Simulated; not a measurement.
# Pb4Ni4Ba2, a composed functional: a self-consistent calculation at fixed positions

Program: an electronic-structure code (development build), plane waves with its own PAW datasets. The cell is a known structure type with other elements put in, then strained and with its atoms displaced. It was generated, and needn't be a real material.

## Input

Lengths are in Å, energies in eV and positions fractional. Keys for the starting density, mixing and convergence are left out.

```yaml
crystal:
  lattice:
    - [4.613472, -0.021793, 0.081035]
    - [-0.021793, 4.89208, -0.01979]
    - [0.196267, -0.047932, 11.451758]
  atoms:
    - { symbol: Pb, position: [0.00224, 0.496793, 0.866989] }
    - { symbol: Pb, position: [0.497792, 0.005646, 0.132649] }
    - { symbol: Ni, position: [0.003475, 0.005511, 0.001623] }
    - { symbol: Ni, position: [0.490093, 0.494481, 0.9995] }
    - { symbol: Ni, position: [0.005198, 0.514766, 0.629048] }
    - { symbol: Ni, position: [0.496271, 0.004714, 0.373534] }
    - { symbol: Ba, position: [0.019863, 0.493797, 0.253042] }
    - { symbol: Ba, position: [0.503091, 0.992685, 0.744579] }
    - { symbol: Pb, position: [0.996796, 0.010794, 0.503186] }
    - { symbol: Pb, position: [0.500098, 0.50435, 0.50428] }
kpoints:
  mp_grid: { grid: [3, 3, 1], shift: [0, 0, 0] }
magnetization:
  spin_polarized: false
scf:
  occupations: { method: fermi_dirac }
hamiltonian:
  pseudopotentials: { kind: paw }
  xc:
    exchange: hjs_pbesol
    correlation: pbesol
    exx: { coeff: 0.248, omega: 0.245 }
basis:
  ecutwfc: 420
```

## Result

The hybrid ran on the mesh above. Its free energy and density were then corrected to a 4×4×2 mesh, by adding the change that a PBEsol run showed between the two meshes.

- Free energy: -82221.2336 eV per cell, -8222.1234 eV per atom (its zero depends on the PAW datasets)
- Valence electrons: 148
- k-points at the start of the run: 5
- Spin: not polarised

Electrons near each atom are the smooth valence density's integral over a sphere (radii in Å: Pb 1.40, Ni 1.38, Ba 1.40). The spheres may overlap, only waves up to 11 Å⁻¹ are summed, and the values aren't ionic charges.

| Atom | Electrons |
|---|---|
| Pb 1 | 12.05 |
| Pb 2 | 12.06 |
| Ni 3 | 17.30 |
| Ni 4 | 17.30 |
| Ni 5 | 17.51 |
| Ni 6 | 17.47 |
| Ba 7 | 7.35 |
| Ba 8 | 7.36 |
| Pb 9 | 12.08 |
| Pb 10 | 12.08 |

Long-wave Fourier components of the smooth valence density, as its integral over the cell times exp(-iG·r), in electrons:

| h k l | d, Å | Re | Im |
|---|---|---|---|
| 0 0 1 | 11.446 | 1.56 | 0.72 |
| 0 0 2 | 5.723 | 38.7 | -1.52 |
| 0 1 0 | 4.892 | 0.04 | -1.09 |
| 1 0 0 | 4.611 | -0.03 | -2.94 |
| 0 1 -1 | 4.511 | 1.74 | 24.9 |
| 0 1 1 | 4.485 | -2.30 | -28.4 |
| 1 0 1 | 4.330 | -0.43 | 24.9 |
| 1 0 -1 | 4.227 | 0.97 | -27.0 |
| 0 0 3 | 3.815 | 20.1 | 0.39 |
| 0 1 -2 | 3.733 | -1.19 | -12.4 |
| 0 1 2 | 3.704 | 2.22 | 9.58 |
| 1 0 2 | 3.653 | -0.56 | -12.3 |
| 1 0 -2 | 3.531 | -0.36 | 11.4 |
| 1 -1 0 | 3.371 | -8.10 | 0.72 |

This state isn't known to be the ground state.
